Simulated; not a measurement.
# Zn2Si2Eu2, PBE: a self-consistent calculation at fixed positions

Program: an electronic-structure code (development build), plane waves with its own PAW datasets. The cell is strained, with displaced atoms. It was generated, and needn't be a real material.

## Input

Lengths are in Å, energies in eV and positions fractional. Keys for the starting density, mixing and convergence are left out.

```yaml
crystal:
  lattice:
    - [2.153725, 3.684758, -0.026027]
    - [-2.098991, 3.653157, -0.026057]
    - [6.1e-05, -0.060225, 8.530443]
  atoms:
    - { symbol: Zn, position: [0.341969, 0.332799, 0.245143] }
    - { symbol: Zn, position: [0.687364, 0.637399, 0.754905] }
    - { symbol: Si, position: [0.343822, 0.301405, 0.738155] }
    - { symbol: Si, position: [0.666207, 0.644924, 0.245994] }
    - { symbol: Eu, position: [0.023113, 0.004202, 0.008245] }
    - { symbol: Eu, position: [0.027845, 0.990742, 0.512146] }
kpoints:
  mp_grid: { grid: [5, 5, 2], shift: [0.5, 0.0, 0.5] }
magnetization:
  spin_polarized: true
scf:
  occupations: { method: fermi_dirac }
hamiltonian:
  pseudopotentials: { kind: paw }
  xc: pbe
basis:
  ecutwfc: 420
```

## Result

- Free energy: -25445.7462 eV per cell, -4240.9577 eV per atom (its zero depends on the PAW datasets)
- Energy extrapolated to zero smearing: -25445.6442 eV per cell
- Valence electrons: 66
- k-points at the start of the run: 25
- Spin: collinear
- Total spin moment of the cell: about 14.0 μB

Electrons near each atom are the smooth valence density's integral over a sphere (radii in Å: Zn 1.40, Si 1.40, Eu 1.40). The spheres may overlap, only waves up to 11 Å⁻¹ are summed, and the values aren't ionic charges. The spin moments are the program's own, from other spheres that don't overlap.

| Atom | Electrons | Spin moment, μB |
|---|---|---|
| Zn 1 | 11.48 | 0.01 |
| Zn 2 | 11.47 | 0.01 |
| Si 3 | 3.38 | -0.05 |
| Si 4 | 3.37 | -0.05 |
| Eu 5 | 14.77 | 6.70 |
| Eu 6 | 14.76 | 6.66 |

Long-wave Fourier components of the smooth valence density, as its integral over the cell times exp(-iG·r), in electrons:

| h k l | d, Å | Re | Im |
|---|---|---|---|
| 0 0 1 | 8.530 | 0.55 | 0.37 |
| 0 0 2 | 4.265 | 0.49 | -3.64 |
| 1 0 0 | 3.703 | 11.8 | -2.78 |
| 1 1 0 | 3.668 | 12.2 | -3.54 |
| 0 1 0 | 3.655 | 10.2 | -0.94 |
| 1 0 -1 | 3.405 | 13.0 | -1.17 |
| 1 0 1 | 3.388 | -13.3 | 2.12 |
| 1 1 -1 | 3.387 | -13.6 | -0.64 |
| 0 1 -1 | 3.369 | 11.7 | -0.13 |
| 1 1 1 | 3.353 | 13.1 | -0.79 |
| 0 1 1 | 3.351 | -12.3 | -1.43 |
| 0 0 3 | 2.843 | -1.25 | 0.69 |
| 1 0 -2 | 2.806 | 27.6 | -1.48 |
| 1 1 -2 | 2.801 | 25.4 | -0.24 |

This state isn't known to be the ground state.
